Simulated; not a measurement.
# Na4Cu2, r2SCAN: a self-consistent calculation at fixed positions

Program: an electronic-structure code (development build), plane waves with its own PAW datasets. The cell is a known structure type with other elements put in, at an estimated volume. It was generated, and needn't be a real material.

## Input

Lengths are in Å, energies in eV and positions fractional. Keys for the starting density, mixing and convergence are left out.

```yaml
crystal:
  lattice:
    - [0.0, 3.820021, 3.820021]
    - [3.820021, 0.0, 3.820021]
    - [3.820021, 3.820021, 0.0]
  atoms:
    - { symbol: Na, position: [0.625, 0.625, 0.625] }
    - { symbol: Na, position: [0.125, 0.625, 0.625] }
    - { symbol: Na, position: [0.625, 0.625, 0.125] }
    - { symbol: Na, position: [0.625, 0.125, 0.625] }
    - { symbol: Cu, position: [0.0, 0.0, 0.0] }
    - { symbol: Cu, position: [0.25, 0.25, 0.25] }
kpoints:
  mp_grid: { grid: [4, 4, 4], shift: [0.0, 0.0, 0.0] }
magnetization:
  spin_polarized: false
scf:
  occupations: { method: fermi_dirac, width: 0.0649 }
  lower_state_search: "off"
hamiltonian:
  pseudopotentials: { kind: paw }
  xc: r2scan
basis:
  ecutwfc: 500
```

## Result

- Free energy: -19212.8770 eV per cell, -3202.1462 eV per atom (its zero depends on the PAW datasets)
- Energy extrapolated to zero smearing: -19212.8591 eV per cell
- Valence electrons: 74
- k-points at the start of the run: 8
- Spin: not polarised

Electrons near each atom are the smooth valence density's integral over a sphere (radii in Å: Na 1.40, Cu 1.40). The spheres may overlap, only waves up to 11 Å⁻¹ are summed, and the values aren't ionic charges.

| Atom | Electrons |
|---|---|
| Na 1 | 8.47 |
| Na 2 | 8.47 |
| Na 3 | 8.47 |
| Na 4 | 8.47 |
| Cu 5 | 18.13 |
| Cu 6 | 18.13 |

Long-wave Fourier components of the smooth valence density, as its integral over the cell times exp(-iG·r), in electrons:

| h k l | d, Å | Re | Im |
|---|---|---|---|
| 0 0 1 | 4.411 | 6.11 | -6.11 |
| 0 1 0 | 4.411 | 6.11 | -6.11 |
| 1 0 0 | 4.411 | 6.11 | -6.11 |
| 1 1 1 | 4.411 | 6.11 | 6.11 |
| 1 2 1 | 2.701 | 27.5 | 0.00 |
| 2 1 1 | 2.701 | 27.5 | 0.00 |
| 0 1 -1 | 2.701 | 27.5 | 0.00 |
| 1 0 -1 | 2.701 | 27.5 | 0.00 |
| 1 1 2 | 2.701 | 27.5 | 0.00 |
| 1 -1 0 | 2.701 | 27.5 | 0.00 |
| 0 1 2 | 2.304 | 20.9 | 20.9 |
| 0 2 1 | 2.304 | 20.9 | 20.9 |
| 1 0 2 | 2.304 | 20.9 | 20.9 |
| 1 1 -1 | 2.304 | 20.9 | -20.9 |

This state isn't known to be the ground state.
